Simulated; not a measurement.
# RhPr, BLYP: a self-consistent calculation at fixed positions

Program: an electronic-structure code (development build), plane waves with its own PAW datasets. The cell is a known structure type with other elements put in, at an estimated volume. It was generated, and needn't be a real material.

## Input

Lengths are in Å, energies in eV and positions fractional. Keys for the starting density, mixing and convergence are left out.

```yaml
crystal:
  lattice:
    - [3.576567, 0.0, 0.0]
    - [0.0, 3.576567, 0.0]
    - [0.0, 0.0, 3.576567]
  atoms:
    - { symbol: Rh, position: [0.0, 0.0, 0.0] }
    - { symbol: Pr, position: [0.5, 0.5, 0.5] }
kpoints:
  mp_grid: { grid: [5, 5, 5], shift: [0.0, 0.0, 0.0] }
magnetization:
  spin_polarized: false
scf:
  occupations: { method: fermi_dirac, width: 0.0144 }
  lower_state_search: "off"
hamiltonian:
  pseudopotentials: { kind: paw }
  xc: blyp
basis:
  ecutwfc: 420
```

## Result

- Free energy: -13372.1369 eV per cell, -6686.0684 eV per atom (its zero depends on the PAW datasets)
- Energy extrapolated to zero smearing: -13372.1299 eV per cell
- Valence electrons: 30
- k-points at the start of the run: 10
- Spin: not polarised

Electrons near each atom are the smooth valence density's integral over a sphere (radii in Å: Rh 1.40, Pr 1.40). The spheres may overlap, only waves up to 11 Å⁻¹ are summed, and the values aren't ionic charges.

| Atom | Electrons |
|---|---|
| Rh 1 | 16.18 |
| Pr 2 | 10.48 |

Long-wave Fourier components of the smooth valence density, as the integral over the cell of the density times exp(-iG·r), in electrons:

| h k l | d, Å | Re | Im |
|---|---|---|---|
| 0 0 1 | 3.577 | 5.29 | 0.00 |
| 0 1 0 | 3.577 | 5.29 | 0.00 |
| 1 0 0 | 3.577 | 5.29 | 0.00 |
| 0 1 1 | 2.529 | 13.3 | 0.00 |
| 0 1 -1 | 2.529 | 13.3 | 0.00 |
| 1 0 1 | 2.529 | 13.3 | 0.00 |
| 1 0 -1 | 2.529 | 13.3 | 0.00 |
| 1 1 0 | 2.529 | 13.3 | 0.00 |
| 1 -1 0 | 2.529 | 13.3 | 0.00 |
| 1 1 1 | 2.065 | 4.23 | 0.00 |
| 1 1 -1 | 2.065 | 4.23 | 0.00 |
| 1 -1 1 | 2.065 | 4.23 | 0.00 |
| 1 -1 -1 | 2.065 | 4.23 | 0.00 |
| 0 0 2 | 1.788 | 7.06 | 0.00 |

This state isn't known to be the ground state. Spin polarisation was switched off, and a magnetic state may lie much lower.
